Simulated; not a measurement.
# Zn2AuCu, r2SCAN +U: a self-consistent calculation at fixed positions

Program: an electronic-structure code (development build), plane waves with its own PAW datasets. The cell matches entry 1510118 of the Crystallography Open Database, at 1.039 times its volume per atom.

## Input

Lengths are in Å, energies in eV and positions fractional. Keys for the starting density, mixing and convergence are left out.

```yaml
crystal:
  lattice:
    - [0.0, 3.103368, 3.103368]
    - [3.103368, 0.0, 3.103368]
    - [3.103368, 3.103368, 0.0]
  atoms:
    - { symbol: Zn, position: [0.25, 0.25, 0.25] }
    - { symbol: Zn, position: [0.75, 0.75, 0.75] }
    - { symbol: Au, position: [0.0, 0.0, 0.0] }
    - { symbol: Cu, position: [0.5, 0.5, 0.5] }
kpoints:
  mp_grid: { grid: [5, 5, 5], shift: [0.0, 0.0, 0.0] }
magnetization:
  spin_polarized: false
scf:
  occupations: { method: gaussian, width: 0.1999 }
  lower_state_search: "off"
hamiltonian:
  pseudopotentials: { kind: paw }
  xc: r2scan
  hubbard:
    projectors: all-electron-ortho-atomic
    sites: [{ species: Cu, l: d, u_eff: 3.67 }]
basis:
  ecutwfc: 500
```

## Result

- Free energy: -26446.4209 eV per cell, -6611.6052 eV per atom (its zero depends on the PAW datasets)
- Energy extrapolated to zero smearing: -26446.4066 eV per cell
- Valence electrons: 62
- k-points at the start of the run: 10
- Spin: not polarised

Electrons near each atom are the smooth valence density's integral over a sphere (radii in Å: Zn 1.40, Au 1.40, Cu 1.40). The spheres may overlap, only waves up to 11 Å⁻¹ are summed, and the values aren't ionic charges.

| Atom | Electrons |
|---|---|
| Zn 1 | 11.30 |
| Zn 2 | 11.30 |
| Au 3 | 17.92 |
| Cu 4 | 18.39 |

Eigenvalues of the Hubbard occupation matrices (for one spin):

- Cu 4 3d: 0.99 0.99 0.99 0.99 0.99

Long-wave Fourier components of the smooth valence density, as its integral over the cell times exp(-iG·r), in electrons:

| h k l | d, Å | Re | Im |
|---|---|---|---|
| 0 0 1 | 3.583 | -2.25 | 0.00 |
| 0 1 0 | 3.583 | -2.25 | 0.00 |
| 1 0 0 | 3.583 | -2.25 | 0.00 |
| 1 1 1 | 3.583 | -2.25 | 0.00 |
| 0 1 1 | 3.103 | 9.72 | 0.00 |
| 1 0 1 | 3.103 | 9.72 | 0.00 |
| 1 1 0 | 3.103 | 9.72 | 0.00 |
| 0 1 -1 | 2.194 | 34.1 | 0.00 |
| 1 0 -1 | 2.194 | 34.1 | 0.00 |
| 1 1 2 | 2.194 | 34.1 | 0.00 |
| 1 2 1 | 2.194 | 34.1 | 0.00 |
| 1 -1 0 | 2.194 | 34.1 | 0.00 |
| 2 1 1 | 2.194 | 34.1 | 0.00 |
| 0 1 2 | 1.871 | -4.60 | 0.00 |

This state isn't known to be the ground state.
